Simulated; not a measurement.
# CrFe, PBE: a self-consistent calculation at fixed positions

Program: an electronic-structure code (development build), plane waves with its own PAW datasets. The cell is a known structure type with other elements put in, at an estimated volume, with no exact symmetry. It was generated, and needn't be a real material.

## Input

Lengths are in Å, energies in eV and positions fractional. Keys for the starting density, mixing and convergence are left out.

```yaml
crystal:
  lattice:
    - [2.7861866, -0.06074651, 0.11592466]
    - [-1.27883593, 2.31031444, -0.06867015]
    - [-0.07098462, 0.12507984, 4.03163618]
  atoms:
    - { symbol: Cr, position: [0.314078986, 0.656599852, 0.25133716], spin: 2.52, spin_axis: [0.82276, -0.25519, -0.50788] }
    - { symbol: Fe, position: [0.632774068, 0.316711617, 0.738135052], spin: 3.37, spin_axis: [0.86845, -0.39816, -0.29542] }
kpoints:
  mp_grid: { grid: [7, 8, 5], shift: [0.5, 0.5, 0.0] }
magnetization:
  noncollinear: true
  spin_orbit: false
scf:
  occupations: { method: fermi_dirac, width: 0.0868 }
hamiltonian:
  pseudopotentials: { kind: paw }
  xc: pbe
basis:
  ecutwfc: 420
```

## Result

The moments were held by a constraint that the input above leaves out: spin_locking {"lock_directions": true}.

- Free energy: -7857.4782 eV per cell, -3928.7391 eV per atom (its zero depends on the PAW datasets)
- Energy extrapolated to zero smearing: -7857.4362 eV per cell
- Valence electrons: 30
- k-points at the start of the run: 140
- Spin: spinor wavefunctions
- Total spin moment of the cell: about (1.3, -0.6, -0.4) μB

Electrons near each atom are the smooth valence density's integral over a sphere (radii in Å: Cr 1.40, Fe 1.40). The spheres may overlap, only waves up to 11 Å⁻¹ are summed, and the values aren't ionic charges. The spin moments are the program's own, under a smooth weight round each atom that overlaps its neighbours', so an atom can show some of a neighbour's spin and they needn't add up to the total.

| Atom | Electrons | Spin moment (x, y, z), μB |
|---|---|---|
| Cr 1 | 13.58 | 0.01, -0.01, -0.01 |
| Fe 2 | 15.83 | 1.22, -0.56, -0.41 |

Long-wave Fourier components of the smooth valence density, as its integral over the cell times exp(-iG·r), in electrons:

| h k l | d, Å | Re | Im |
|---|---|---|---|
| 0 0 1 | 4.032 | -1.08 | 2.05 |
| 1 0 0 | 2.408 | -9.73 | 0.05 |
| 1 -1 0 | 2.350 | -8.13 | -2.41 |
| 0 1 0 | 2.281 | -7.97 | -2.38 |
| 1 0 1 | 2.098 | -12.3 | -3.58 |
| 1 0 -1 | 2.038 | 12.9 | 2.66 |
| 1 -1 1 | 2.036 | 13.6 | 0.78 |
| 1 -1 -1 | 2.025 | -12.9 | 0.29 |
| 0 0 2 | 2.016 | -14.9 | -1.13 |
| 0 1 1 | 2.007 | 13.4 | 0.76 |
| 0 1 -1 | 1.965 | -12.5 | 0.29 |
| 1 0 2 | 1.571 | 6.85 | 0.41 |
| 1 -1 2 | 1.535 | 4.11 | 1.98 |
| 0 1 2 | 1.530 | 4.14 | 1.99 |
